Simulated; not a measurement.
# K2Sb2Ga2, r2SCAN: a self-consistent calculation at fixed positions

Program: an electronic-structure code (development build), plane waves with its own PAW datasets. The cell is a known structure type with other elements put in, then strained and with its atoms displaced. It was generated, and needn't be a real material.

## Input

Lengths are in Å, energies in eV and positions fractional. Keys for the starting density, mixing and convergence are left out.

```yaml
crystal:
  lattice:
    - [4.613221, 0.206429, 0.136601]
    - [0.206429, 4.640211, 0.023568]
    - [0.239649, 0.041346, 8.568993]
  atoms:
    - { symbol: K, position: [0.004626, 0.47169, 0.648961] }
    - { symbol: K, position: [0.511737, 0.991807, 0.339104] }
    - { symbol: Sb, position: [0.996685, 0.491707, 0.19054] }
    - { symbol: Sb, position: [0.520713, 0.982334, 0.814715] }
    - { symbol: Ga, position: [0.022557, 0.983182, 0.006134] }
    - { symbol: Ga, position: [0.48841, 0.500235, 0.000913] }
kpoints:
  mp_grid: { grid: [4, 4, 2], shift: [0.5, 0.0, 0.0] }
magnetization:
  spin_polarized: false
scf:
  occupations: { method: fermi_dirac, width: 0.027 }
  lower_state_search: "off"
hamiltonian:
  pseudopotentials: { kind: paw }
  xc: r2scan
basis:
  ecutwfc: 500
```

## Result

- Free energy: -23665.4571 eV per cell, -3944.2429 eV per atom (its zero depends on the PAW datasets)
- Energy extrapolated to zero smearing: -23665.4540 eV per cell
- Valence electrons: 74
- k-points at the start of the run: 16
- Spin: not polarised

Electrons near each atom are the smooth valence density's integral over a sphere (radii in Å: K 1.40, Sb 1.40, Ga 1.40). The spheres may overlap, only waves up to 11 Å⁻¹ are summed, and the values aren't ionic charges.

| Atom | Electrons |
|---|---|
| K 1 | 7.84 |
| K 2 | 7.86 |
| Sb 3 | 13.17 |
| Sb 4 | 13.15 |
| Ga 5 | 11.92 |
| Ga 6 | 11.93 |

Long-wave Fourier components of the smooth valence density, as its integral over the cell times exp(-iG·r), in electrons:

| h k l | d, Å | Re | Im |
|---|---|---|---|
| 0 0 1 | 8.558 | 26.1 | -1.07 |
| 0 1 0 | 4.626 | -0.02 | 1.02 |
| 1 0 0 | 4.594 | 0.04 | -0.22 |
| 0 0 2 | 4.279 | 0.21 | -0.76 |
| 1 0 1 | 4.147 | -1.43 | -12.2 |
| 0 1 1 | 4.080 | 0.13 | 11.6 |
| 0 1 -1 | 4.059 | 1.03 | -7.89 |
| 1 0 -1 | 3.955 | -0.16 | 8.55 |
| 1 1 0 | 3.415 | -11.4 | -0.89 |
| 1 0 2 | 3.224 | -1.21 | -26.7 |
| 1 1 1 | 3.224 | 17.7 | 0.52 |
| 0 1 2 | 3.151 | -2.49 | 22.8 |
| 0 1 -2 | 3.132 | 1.74 | -21.1 |
| 1 -1 0 | 3.124 | -10.1 | 2.61 |

This state isn't known to be the ground state.
